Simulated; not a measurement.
# V2Te2, r2SCAN: a self-consistent calculation at fixed positions

Program: an electronic-structure code (development build), plane waves with its own PAW datasets. The cell is a known structure type with other elements put in, at an estimated volume. It was generated, and needn't be a real material.

## Input

Lengths are in Å, energies in eV and positions fractional. Keys for the starting density, mixing and convergence are left out.

```yaml
crystal:
  lattice:
    - [5.96771824, 2.98385912, 2.98385912]
    - [2.98385912, 5.96771824, 2.98385912]
    - [2.98385912, 2.98385912, 5.96771824]
  atoms:
    - { symbol: V, position: [0.0, 0.0, 0.0], spin: 3.0 }
    - { symbol: V, position: [0.5, 0.5, 0.5], spin: -3.0 }
    - { symbol: Te, position: [0.25, 0.25, 0.25] }
    - { symbol: Te, position: [0.75, 0.75, 0.75] }
kpoints:
  mp_grid: { grid: [5, 5, 5], shift: [0.0, 0.0, 0.0] }
magnetization:
  spin_polarized: true
scf:
  occupations: { method: fermi_dirac }
hamiltonian:
  pseudopotentials: { kind: paw }
  xc: r2scan
basis:
  ecutwfc: 500
```

## Result

- Free energy: -19825.5541 eV per cell, -4956.3885 eV per atom (its zero depends on the PAW datasets)
- Energy extrapolated to zero smearing: -19825.5536 eV per cell
- Valence electrons: 58
- k-points at the start of the run: 19
- Spin: collinear
- Total spin moment of the cell: about 0.0 μB

Electrons near each atom are the smooth valence density's integral over a sphere (radii in Å: V 1.40, Te 1.40). The spheres may overlap, only waves up to 11 Å⁻¹ are summed, and the values aren't ionic charges. The spin moments are the program's own, from other spheres that don't overlap.

| Atom | Electrons | Spin moment, μB |
|---|---|---|
| V 1 | 11.66 | 2.80 |
| V 2 | 11.66 | -2.80 |
| Te 3 | 14.20 | 0.00 |
| Te 4 | 14.20 | 0.00 |

Long-wave Fourier components of the smooth valence density, as the integral over the cell of the density times exp(-iG·r), in electrons:

| h k l | d, Å | Re | Im |
|---|---|---|---|
| 2 2 2 | 3.446 | -2.86 | 0.00 |
| 0 1 1 | 3.446 | -2.89 | 0.00 |
| 1 0 1 | 3.446 | -2.89 | 0.00 |
| 1 1 0 | 3.446 | -2.89 | 0.00 |
| 1 1 2 | 2.984 | 35.2 | 0.00 |
| 2 1 1 | 2.984 | 35.2 | 0.00 |
| 1 2 1 | 2.984 | 35.2 | 0.00 |
| 1 0 -1 | 2.110 | 25.2 | 0.00 |
| 3 2 3 | 2.110 | 25.2 | 0.00 |
| 0 1 -1 | 2.110 | 25.2 | 0.00 |
| 1 -1 0 | 2.110 | 25.2 | 0.00 |
| 2 3 3 | 2.110 | 25.2 | 0.00 |
| 3 3 2 | 2.110 | 25.2 | 0.00 |
| 2 1 3 | 1.799 | 0.03 | 0.00 |

This state isn't known to be the ground state.
